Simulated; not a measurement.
# CdBiI2, r2SCAN: a self-consistent calculation at fixed positions

Program: an electronic-structure code (development build), plane waves with its own PAW datasets. The cell is a known structure type with other elements put in, at an estimated volume. It was generated, and needn't be a real material.

## Input

Lengths are in Å, energies in eV and positions fractional. Keys for the starting density, mixing and convergence are left out.

```yaml
crystal:
  lattice:
    - [2.11912, 3.67042, 0.0]
    - [-2.11912, 3.67042, 0.0]
    - [0.0, 0.0, 7.918357]
  atoms:
    - { symbol: Cd, position: [0.0, 0.0, 0.0] }
    - { symbol: Bi, position: [0.0, 0.0, 0.5] }
    - { symbol: I, position: [0.3333, 0.3334, 0.245] }
    - { symbol: I, position: [0.6667, 0.6666, 0.755] }
kpoints:
  mp_grid: { grid: [5, 5, 3], shift: [0.0, 0.0, 0.0] }
magnetization:
  spin_polarized: false
scf:
  occupations: { method: fermi_dirac }
  lower_state_search: "off"
hamiltonian:
  pseudopotentials: { kind: paw }
  xc: r2scan
basis:
  ecutwfc: 500
```

## Result

- Free energy: -35734.1930 eV per cell, -8933.5483 eV per atom (its zero depends on the PAW datasets)
- Energy extrapolated to zero smearing: -35734.1320 eV per cell
- Valence electrons: 69
- k-points at the start of the run: 24
- Spin: not polarised

Electrons near each atom are the smooth valence density's integral over a sphere (radii in Å: Cd 1.40, Bi 1.40, I 1.40). The spheres may overlap, only waves up to 11 Å⁻¹ are summed, and the values aren't ionic charges.

| Atom | Electrons |
|---|---|
| Cd 1 | 18.67 |
| Bi 2 | 12.76 |
| I 3 | 15.09 |
| I 4 | 15.09 |

Long-wave Fourier components of the smooth valence density, as its integral over the cell times exp(-iG·r), in electrons:

| h k l | d, Å | Re | Im |
|---|---|---|---|
| 0 0 1 | 7.918 | 6.26 | 0.00 |
| 0 0 2 | 3.959 | 1.21 | 0.00 |
| 0 1 0 | 3.670 | 12.8 | 0.00 |
| 1 0 0 | 3.670 | 12.8 | 0.00 |
| 1 1 0 | 3.670 | 12.8 | 0.00 |
| 0 1 1 | 3.330 | -13.7 | 0.00 |
| 0 1 -1 | 3.330 | 24.3 | 0.00 |
| 1 1 1 | 3.330 | 24.3 | 0.00 |
| 1 1 -1 | 3.330 | -13.7 | 0.00 |
| 1 0 1 | 3.330 | -13.7 | 0.00 |
| 1 0 -1 | 3.330 | 24.3 | 0.00 |
| 0 1 2 | 2.692 | 27.6 | 0.00 |
| 0 1 -2 | 2.692 | 29.5 | 0.00 |
| 1 0 2 | 2.692 | 27.6 | 0.00 |

This state isn't known to be the ground state.
